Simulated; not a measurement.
# Hg2Os2I2, r2SCAN: a self-consistent calculation at fixed positions

Program: an electronic-structure code (development build), plane waves with its own PAW datasets. The cell is a known structure type with other elements put in, at an estimated volume. It was generated, and needn't be a real material.

## Input

Lengths are in Å, energies in eV and positions fractional. Keys for the starting density, mixing and convergence are left out.

```yaml
crystal:
  lattice:
    - [4.973151, 0.0, 0.0]
    - [-2.486576, 4.306877, 0.0]
    - [0.0, 0.0, 7.463273]
  atoms:
    - { symbol: Hg, position: [0.3333, 0.6667, 0.25] }
    - { symbol: Hg, position: [0.6666, 0.3333, 0.75] }
    - { symbol: Os, position: [0.0, 0.0, 0.0] }
    - { symbol: Os, position: [0.0, 0.0, 0.5] }
    - { symbol: I, position: [0.3333, 0.6667, 0.75] }
    - { symbol: I, position: [0.6666, 0.3333, 0.25] }
kpoints:
  mp_grid: { grid: [4, 4, 3], shift: [0.0, 0.0, 0.5] }
magnetization:
  spin_polarized: false
scf:
  occupations: { method: fermi_dirac, width: 0.0841 }
  lower_state_search: "off"
hamiltonian:
  pseudopotentials: { kind: paw }
  xc: r2scan
basis:
  ecutwfc: 500
```

## Result

- Free energy: -65493.1607 eV per cell, -10915.5268 eV per atom (its zero depends on the PAW datasets)
- Energy extrapolated to zero smearing: -65493.0463 eV per cell
- Valence electrons: 106
- k-points at the start of the run: 14
- Spin: not polarised

Electrons near each atom are the smooth valence density's integral over a sphere (radii in Å: Hg 1.40, Os 1.40, I 1.40). The spheres may overlap, only waves up to 11 Å⁻¹ are summed, and the values aren't ionic charges.

| Atom | Electrons |
|---|---|
| Hg 1 | 18.55 |
| Hg 2 | 18.55 |
| Os 3 | 14.26 |
| Os 4 | 14.26 |
| I 5 | 14.98 |
| I 6 | 14.98 |

Long-wave Fourier components of the smooth valence density, as its integral over the cell times exp(-iG·r), in electrons:

| h k l | d, Å | Re | Im |
|---|---|---|---|
| 0 1 0 | 4.307 | -4.50 | 0.00 |
| 1 0 0 | 4.307 | -4.52 | -0.01 |
| 1 -1 0 | 4.307 | -4.52 | -0.01 |
| 0 0 2 | 3.732 | -30.7 | 0.00 |
| 0 1 1 | 3.730 | 4.79 | 0.00 |
| 0 1 -1 | 3.730 | -4.79 | 0.00 |
| 1 0 1 | 3.730 | -4.79 | 0.00 |
| 1 0 -1 | 3.730 | 4.79 | 0.00 |
| 1 -1 1 | 3.730 | 4.79 | 0.00 |
| 1 -1 -1 | 3.730 | -4.79 | 0.00 |
| 0 1 2 | 2.820 | 38.3 | 0.00 |
| 0 1 -2 | 2.820 | 38.3 | 0.00 |
| 1 0 2 | 2.820 | 38.3 | 0.01 |
| 1 0 -2 | 2.820 | 38.3 | 0.01 |

This state isn't known to be the ground state.
